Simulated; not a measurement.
# Si4Al4Sr6, a composed functional: a self-consistent calculation at fixed positions

Program: an electronic-structure code (development build), plane waves with its own PAW datasets. The cell is a slab in vacuum. It was generated, and needn't be a real material.

## Input

Lengths are in Å, energies in eV and positions fractional. Keys for the starting density, mixing and convergence are left out.

```yaml
crystal:
  lattice:
    - [4.110075, 0.0, 0.0]
    - [1.989093, 9.823028, 0.0]
    - [0.0, 0.0, 26.13356514]
  atoms:
    - { symbol: Si, position: [0.674949, 0.655954, 0.47069131] }
    - { symbol: Si, position: [0.747472, 0.537867, 0.66097951] }
    - { symbol: Si, position: [0.35383, 0.286077, 0.33410575] }
    - { symbol: Si, position: [0.44699, 0.128879, 0.53150307] }
    - { symbol: Al, position: [0.134384, 0.768351, 0.47436778] }
    - { symbol: Al, position: [0.161582, 0.643422, 0.67474778] }
    - { symbol: Al, position: [0.988684, 0.155274, 0.32525222] }
    - { symbol: Al, position: [0.973583, 0.007073, 0.52329334] }
    - { symbol: Sr, position: [0.529747, 0.931198, 0.40401006] }
    - { symbol: Sr, position: [0.636604, 0.870571, 0.58670698] }
    - { symbol: Sr, position: [0.821429, 0.31271, 0.43290748] }
    - { symbol: Sr, position: [0.981365, 0.185811, 0.62757554] }
    - { symbol: Sr, position: [0.257683, 0.57414, 0.35892604] }
    - { symbol: Sr, position: [0.274886, 0.500726, 0.55607543] }
kpoints:
  mp_grid: { grid: [5, 2, 1], shift: [0.0, 0.0, 0.0] }
magnetization:
  spin_polarized: false
scf:
  occupations: { method: fermi_dirac, width: 0.0498 }
  lower_state_search: "off"
hamiltonian:
  pseudopotentials: { kind: paw }
  xc: { exchange: r2scan, correlation: pbesol }
efield:
  axis: 3
  dipole_correction: true
basis:
  ecutwfc: 500
```

## Result

- Free energy: -26105.2386 eV per cell, -1864.6599 eV per atom (its zero depends on the PAW datasets)
- Energy extrapolated to zero smearing: -26105.2080 eV per cell
- Valence electrons: 88
- k-points at the start of the run: 6
- Spin: not polarised

Electrons near each atom are the smooth valence density's integral over a sphere (radii in Å: Si 1.40, Al 1.40, Sr 1.40). The spheres may overlap, only waves up to 11 Å⁻¹ are summed, and the values aren't ionic charges.

| Atom | Electrons |
|---|---|
| Si 1 | 3.40 |
| Si 2 | 3.31 |
| Si 3 | 3.37 |
| Si 4 | 3.39 |
| Al 5 | 2.32 |
| Al 6 | 2.07 |
| Al 7 | 2.02 |
| Al 8 | 2.34 |
| Sr 9 | 8.00 |
| Sr 10 | 8.11 |
| Sr 11 | 7.99 |
| Sr 12 | 7.99 |
| Sr 13 | 8.01 |
| Sr 14 | 7.98 |

Long-wave Fourier components of the smooth valence density, as its integral over the cell times exp(-iG·r), in electrons:

| h k l | d, Å | Re | Im |
|---|---|---|---|
| 0 0 1 | 26.134 | -68.2 | -1.72 |
| 0 0 2 | 13.067 | 24.6 | 1.07 |
| 0 1 0 | 9.823 | -3.66 | -2.06 |
| 0 1 1 | 9.195 | -0.63 | 2.19 |
| 0 1 -1 | 9.195 | 2.89 | -1.15 |
| 0 0 3 | 8.711 | 11.3 | 1.71 |
| 0 1 2 | 7.852 | 3.80 | -0.86 |
| 0 1 -2 | 7.852 | 2.62 | 5.62 |
| 0 0 4 | 6.533 | -22.6 | -4.19 |
| 0 1 3 | 6.518 | -2.36 | -0.53 |
| 0 1 -3 | 6.518 | -4.77 | -6.54 |
| 0 1 4 | 5.440 | -0.88 | 2.17 |
| 0 1 -4 | 5.440 | -2.25 | 1.67 |
| 0 0 5 | 5.227 | 15.5 | 4.39 |

This state isn't known to be the ground state.
